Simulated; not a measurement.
# Bi2TlBa2, r2SCAN: a self-consistent calculation at fixed positions

Program: an electronic-structure code (development build), plane waves with its own PAW datasets. The cell is a crystal's, with a point defect. It was generated, and needn't be a real material.

## Input

Lengths are in Å, energies in eV and positions fractional. Keys for the starting density, mixing and convergence are left out.

```yaml
crystal:
  lattice:
    - [-2.345673, 3.844759, 4.871494]
    - [4.681501, 0.022605, -0.022845]
    - [2.383152, 3.925385, -4.917931]
  atoms:
    - { symbol: Bi, position: [0.990727, 0.994783, 0.999104] }
    - { symbol: Bi, position: [0.704682, 0.509663, 0.700787] }
    - { symbol: Tl, position: [0.29919, 0.48294, 0.306566] }
    - { symbol: Ba, position: [0.722279, 0.218566, 0.267832] }
    - { symbol: Ba, position: [0.27289, 0.767529, 0.719853] }
kpoints:
  mp_grid: { grid: [3, 4, 3], shift: [0.5, 0.0, 0.5] }
magnetization:
  spin_polarized: false
scf:
  occupations: { method: fermi_dirac, width: 0.0166 }
  lower_state_search: "off"
hamiltonian:
  pseudopotentials: { kind: paw }
  xc: r2scan
basis:
  ecutwfc: 500
```

## Result

- Free energy: -48212.8414 eV per cell, -9642.5683 eV per atom (its zero depends on the PAW datasets)
- Energy extrapolated to zero smearing: -48212.8377 eV per cell
- Valence electrons: 63
- k-points at the start of the run: 19
- Spin: not polarised

Electrons near each atom are the smooth valence density's integral over a sphere (radii in Å: Bi 1.40, Tl 1.40, Ba 1.40). The spheres may overlap, only waves up to 11 Å⁻¹ are summed, and the values aren't ionic charges.

| Atom | Electrons |
|---|---|
| Bi 1 | 12.88 |
| Bi 2 | 12.98 |
| Tl 3 | 11.37 |
| Ba 4 | 7.39 |
| Ba 5 | 7.39 |

Long-wave Fourier components of the smooth valence density, as its integral over the cell times exp(-iG·r), in electrons:

| h k l | d, Å | Re | Im |
|---|---|---|---|
| 0 0 1 | 6.115 | 2.76 | 1.75 |
| 1 0 0 | 6.045 | 3.40 | 2.38 |
| 1 0 -1 | 4.883 | 21.1 | 1.08 |
| 1 -1 -1 | 4.237 | -7.63 | 0.27 |
| 0 1 0 | 4.205 | -7.56 | 0.08 |
| 0 1 1 | 4.027 | 4.71 | -1.80 |
| 1 -1 0 | 3.993 | 7.08 | -0.96 |
| 1 0 1 | 3.885 | 4.81 | 0.85 |
| 1 -1 -2 | 3.129 | 19.5 | 0.41 |
| 2 -1 -1 | 3.094 | 20.1 | -0.78 |
| 0 1 -1 | 3.088 | 21.1 | 1.46 |
| 1 1 0 | 3.085 | 18.1 | 0.18 |
| 0 0 2 | 3.058 | -10.6 | -0.54 |
| 2 0 0 | 3.023 | -11.1 | 0.42 |

This state isn't known to be the ground state.
